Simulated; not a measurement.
# CoSc3C4, a composed functional: a self-consistent calculation at fixed positions

Program: an electronic-structure code (development build), plane waves with its own PAW datasets. The cell is a slab in vacuum. It was generated, and needn't be a real material.

## Input

Lengths are in Å, energies in eV and positions fractional. Keys for the starting density, mixing and convergence are left out.

```yaml
crystal:
  lattice:
    - [4.380039, 0.0, 0.0]
    - [-2.295614, -6.346715, 0.0]
    - [0.0, 0.0, 15.849849]
  atoms:
    - { symbol: Co, position: [0.04654, 0.093353, 0.12556] }
    - { symbol: Sc, position: [0.507331, 0.018298, 0.01996] }
    - { symbol: Sc, position: [0.256032, 0.51357, 0.18969] }
    - { symbol: Sc, position: [0.839715, 0.666611, 0.058542] }
    - { symbol: C, position: [0.266324, 0.862515, 0.147638] }
    - { symbol: C, position: [0.595949, 0.859266, 0.147793] }
    - { symbol: C, position: [0.821919, 0.320057, 0.097945] }
    - { symbol: C, position: [0.501456, 0.323241, 0.097288] }
kpoints:
  mp_grid: { grid: [5, 3, 1], shift: [0.0, 0.5, 0.0] }
magnetization:
  spin_polarized: false
scf:
  occupations: { method: fermi_dirac, width: 0.0119 }
  lower_state_search: "off"
hamiltonian:
  pseudopotentials: { kind: paw }
  xc: { exchange: r2scan, correlation: pbe }
basis:
  ecutwfc: 500
```

## Result

- Free energy: -12554.8281 eV per cell, -1569.3535 eV per atom (its zero depends on the PAW datasets)
- Energy extrapolated to zero smearing: -12554.8279 eV per cell
- Valence electrons: 66
- k-points at the start of the run: 8
- Spin: not polarised

Electrons near each atom are the smooth valence density's integral over a sphere (radii in Å: Co 1.39, Sc 1.40, C 1.06). The spheres may overlap, only waves up to 11 Å⁻¹ are summed, and the values aren't ionic charges.

| Atom | Electrons |
|---|---|
| Co 1 | 16.85 |
| Sc 2 | 9.47 |
| Sc 3 | 9.47 |
| Sc 4 | 9.53 |
| C 5 | 3.96 |
| C 6 | 3.96 |
| C 7 | 4.03 |
| C 8 | 4.03 |

Long-wave Fourier components of the smooth valence density, as its integral over the cell times exp(-iG·r), in electrons:

| h k l | d, Å | Re | Im |
|---|---|---|---|
| 0 0 1 | 15.850 | 47.7 | -37.9 |
| 0 0 2 | 7.925 | 10.1 | -46.7 |
| 0 1 0 | 6.347 | 10.2 | -1.66 |
| 0 1 1 | 5.892 | 8.56 | -3.66 |
| 0 1 -1 | 5.892 | 12.7 | 1.12 |
| 0 0 3 | 5.283 | -15.4 | -27.5 |
| 0 1 2 | 4.954 | 4.74 | -6.55 |
| 0 1 -2 | 4.954 | 12.7 | 7.70 |
| 1 -1 0 | 4.161 | 5.06 | 3.14 |
| 1 0 0 | 4.119 | 5.62 | -3.56 |
| 0 1 3 | 4.061 | -2.67 | -5.26 |
| 0 1 -3 | 4.061 | 5.28 | 13.7 |
| 1 -1 1 | 4.025 | 9.39 | -8.86 |
| 1 -1 -1 | 4.025 | -4.47 | 4.10 |

This state isn't known to be the ground state.
